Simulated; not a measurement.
# MgSe, a composed functional: a self-consistent calculation at fixed positions

Program: an electronic-structure code (development build), plane waves with its own PAW datasets. The cell is strained, with displaced atoms. It was generated, and needn't be a real material.

## Input

Lengths are in Å, energies in eV and positions fractional. Keys for the starting density, mixing and convergence are left out.

```yaml
crystal:
  lattice:
    - [-0.033371, 2.760045, 2.705946]
    - [2.660326, -0.008665, 2.68124]
    - [2.613462, 2.688475, 0.038199]
  atoms:
    - { symbol: Mg, position: [0.025691, 0.885725, 0.065944] }
    - { symbol: Se, position: [0.53826, 0.500105, 0.539848] }
kpoints:
  mp_grid: { grid: [6, 6, 6], shift: [0.0, 0.5, 0.0] }
magnetization:
  spin_polarized: false
scf:
  occupations: { method: fermi_dirac }
  lower_state_search: "off"
hamiltonian:
  pseudopotentials: { kind: paw }
  xc: { exchange: { rpw86: 0.3, slater: 0.7 }, correlation: lda }
basis:
  ecutwfc: 420
```

## Result

- Free energy: -7347.6396 eV per cell, -3673.8198 eV per atom (its zero depends on the PAW datasets)
- Energy extrapolated to zero smearing: -7347.6396 eV per cell
- Valence electrons: 26
- k-points at the start of the run: 108
- Spin: not polarised

Electrons near each atom are the smooth valence density's integral over a sphere (radii in Å: Mg 1.40, Se 1.40). The spheres may overlap, only waves up to 11 Å⁻¹ are summed, and the values aren't ionic charges.

| Atom | Electrons |
|---|---|
| Mg 1 | 9.14 |
| Se 2 | 15.33 |

Long-wave Fourier components of the smooth valence density, as its integral over the cell times exp(-iG·r), in electrons:

| h k l | d, Å | Re | Im |
|---|---|---|---|
| 1 0 0 | 3.149 | -3.91 | 1.55 |
| 0 1 0 | 3.112 | -5.87 | 4.81 |
| 1 1 1 | 3.098 | -2.79 | 6.39 |
| 0 0 1 | 3.041 | -4.24 | -0.13 |
| 1 0 1 | 2.727 | 14.7 | -8.53 |
| 1 1 0 | 2.674 | 15.5 | 1.15 |
| 0 1 1 | 2.653 | 16.1 | -0.48 |
| 2 1 1 | 1.932 | 11.2 | -5.10 |
| 1 -1 0 | 1.931 | 10.8 | -6.12 |
| 1 2 1 | 1.889 | 10.0 | 0.77 |
| 0 1 -1 | 1.887 | 9.41 | 6.83 |
| 1 0 -1 | 1.878 | 12.6 | 1.45 |
| 1 1 2 | 1.874 | 10.7 | -6.37 |
| 2 0 1 | 1.661 | -0.96 | 0.84 |

This state isn't known to be the ground state.
